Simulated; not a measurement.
# Ca2Cu4O6, PBE +U: a self-consistent calculation at fixed positions

Program: an electronic-structure code (development build), plane waves with its own PAW datasets. The cell matches entry 2002243 of the Crystallography Open Database, at 0.967 times its volume per atom.

## Input

Lengths are in Å, energies in eV and positions fractional. Keys for the starting density, mixing and convergence are left out.

```yaml
crystal:
  lattice:
    - [9.73982471, 0.0, 0.0]
    - [0.0, 4.06402838, 0.0]
    - [0.0, 0.0, 3.43118698]
  atoms:
    - { symbol: Ca, position: [0.25, 0.25, 0.3433] }
    - { symbol: Ca, position: [0.75, 0.75, 0.6567] }
    - { symbol: Cu, position: [0.084, 0.75, 0.8466], spin: 1.0 }
    - { symbol: Cu, position: [0.416, 0.75, 0.8466], spin: 1.0 }
    - { symbol: Cu, position: [0.584, 0.25, 0.1534], spin: 1.0 }
    - { symbol: Cu, position: [0.916, 0.25, 0.1534], spin: 1.0 }
    - { symbol: O, position: [0.079, 0.25, 0.871] }
    - { symbol: O, position: [0.421, 0.25, 0.871] }
    - { symbol: O, position: [0.579, 0.75, 0.129] }
    - { symbol: O, position: [0.921, 0.75, 0.129] }
    - { symbol: O, position: [0.25, 0.75, 0.585] }
    - { symbol: O, position: [0.75, 0.25, 0.415] }
kpoints:
  mp_grid: { grid: [2, 5, 5], shift: [0.5, 0.5, 0.0] }
magnetization:
  spin_polarized: true
scf:
  occupations: { method: fermi_dirac, width: 0.1471 }
  lower_state_search: "off"
hamiltonian:
  pseudopotentials: { kind: paw }
  xc: pbe
  hubbard: { projectors: atomic, sites: [{ species: Cu, l: d, u_eff: 4.72 }] }
basis:
  ecutwfc: 420
```

## Result

- Free energy: -33536.8369 eV per cell, -2794.7364 eV per atom (its zero depends on the PAW datasets)
- Energy extrapolated to zero smearing: -33536.7255 eV per cell
- Valence electrons: 132
- k-points at the start of the run: 9
- Spin: collinear, with every site's spin moment under 0.01 μB

Electrons near each atom are the smooth valence density's integral over a sphere (radii in Å: Ca 1.40, Cu 1.40, O 0.95). The spheres may overlap, only waves up to 11 Å⁻¹ are summed, and the values aren't ionic charges.

| Atom | Electrons |
|---|---|
| Ca 1 | 8.85 |
| Ca 2 | 8.85 |
| Cu 3 | 19.26 |
| Cu 4 | 19.26 |
| Cu 5 | 19.26 |
| Cu 6 | 19.26 |
| O 7 | 5.66 |
| O 8 | 5.66 |
| O 9 | 5.66 |
| O 10 | 5.66 |
| O 11 | 5.73 |
| O 12 | 5.73 |

Long-wave Fourier components of the smooth valence density, as its integral over the cell times exp(-iG·r), in electrons:

| h k l | d, Å | Re | Im |
|---|---|---|---|
| 2 0 0 | 4.870 | 18.9 | 0.00 |
| 1 1 0 | 3.751 | 18.9 | 0.00 |
| 1 -1 0 | 3.751 | -18.9 | 0.00 |
| 0 0 1 | 3.431 | 32.8 | 0.00 |
| 1 0 1 | 3.236 | 25.9 | 0.00 |
| 1 0 -1 | 3.236 | -25.9 | 0.00 |
| 2 0 1 | 2.805 | 35.5 | 0.00 |
| 2 0 -1 | 2.805 | 35.5 | 0.00 |
| 0 1 1 | 2.622 | -45.4 | 0.00 |
| 0 1 -1 | 2.622 | 45.4 | 0.00 |
| 3 1 0 | 2.537 | 39.5 | 0.00 |
| 3 -1 0 | 2.537 | -39.5 | 0.00 |
| 1 1 1 | 2.532 | 8.71 | 0.00 |
| 1 1 -1 | 2.532 | 8.71 | 0.00 |

This state isn't known to be the ground state.
